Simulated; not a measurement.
# O6Ba2Si2K, r2SCAN: a self-consistent calculation at fixed positions

Program: an electronic-structure code (development build), plane waves with its own PAW datasets. The cell is a known structure type with other elements put in, then strained and with its atoms displaced. It was generated, and needn't be a real material.

## Input

Lengths are in Å, energies in eV and positions fractional. Keys for the starting density, mixing and convergence are left out.

```yaml
crystal:
  lattice:
    - [0.004158, 5.609992, 0.004361]
    - [4.976817, -2.801309, -0.012694]
    - [-1.600366, 2.799158, -5.964888]
  atoms:
    - { symbol: O, position: [0.28195, 0.370335, 0.832111] }
    - { symbol: O, position: [0.712837, 0.609801, 0.176898] }
    - { symbol: Ba, position: [0.210519, 0.736453, 0.303969] }
    - { symbol: Ba, position: [0.788235, 0.249948, 0.691736] }
    - { symbol: O, position: [0.299941, 0.781317, 0.734764] }
    - { symbol: O, position: [0.281204, 0.240772, 0.27053] }
    - { symbol: O, position: [0.707213, 0.258912, 0.286515] }
    - { symbol: O, position: [0.729657, 0.727678, 0.709315] }
    - { symbol: Si, position: [0.409549, 0.629834, 0.749804] }
    - { symbol: Si, position: [0.567108, 0.380116, 0.255307] }
    - { symbol: K, position: [0.008433, 0.007054, 3.9e-05] }
kpoints:
  mp_grid: { grid: [4, 4, 3], shift: [0.0, 0.0, 0.0] }
magnetization:
  spin_polarized: false
scf:
  occupations: { method: tetrahedron }
  lower_state_search: "off"
hamiltonian:
  pseudopotentials: { kind: paw }
  xc: r2scan
basis:
  ecutwfc: 500
```

## Result

- Free energy: -18165.9977 eV per cell, -1651.4543 eV per atom (its zero depends on the PAW datasets)
- Valence electrons: 73
- k-points at the start of the run: 26
- Spin: not polarised

Electrons near each atom are the smooth valence density's integral over a sphere (radii in Å: O 0.95, Ba 1.40, Si 1.40, K 1.40). The spheres may overlap, only waves up to 11 Å⁻¹ are summed, and the values aren't ionic charges.

| Atom | Electrons |
|---|---|
| O 1 | 5.90 |
| O 2 | 6.07 |
| Ba 3 | 7.34 |
| Ba 4 | 7.34 |
| O 5 | 6.09 |
| O 6 | 6.05 |
| O 7 | 6.04 |
| O 8 | 5.89 |
| Si 9 | 8.97 |
| Si 10 | 10.61 |
| K 11 | 8.13 |

Long-wave Fourier components of the smooth valence density, as its integral over the cell times exp(-iG·r), in electrons:

| h k l | d, Å | Re | Im |
|---|---|---|---|
| 0 0 1 | 5.970 | 3.85 | -0.28 |
| 0 1 0 | 4.811 | -4.53 | -0.90 |
| 1 0 0 | 4.713 | -1.36 | -0.50 |
| 1 -1 1 | 4.704 | -0.79 | -0.12 |
| 0 1 -1 | 4.330 | 10.2 | -1.80 |
| 1 -1 0 | 4.301 | 5.91 | -2.45 |
| 1 0 1 | 4.300 | 6.16 | -1.75 |
| 0 1 1 | 3.349 | -4.74 | 0.77 |
| 1 0 -1 | 3.296 | 2.63 | -2.22 |
| 1 -1 2 | 3.289 | 4.09 | 0.52 |
| 0 0 2 | 2.985 | -24.4 | 0.25 |
| 1 -1 -1 | 2.898 | 20.8 | 0.59 |
| 1 0 2 | 2.896 | 22.1 | -0.01 |
| 0 1 -2 | 2.892 | 2.52 | -0.23 |

This state isn't known to be the ground state.
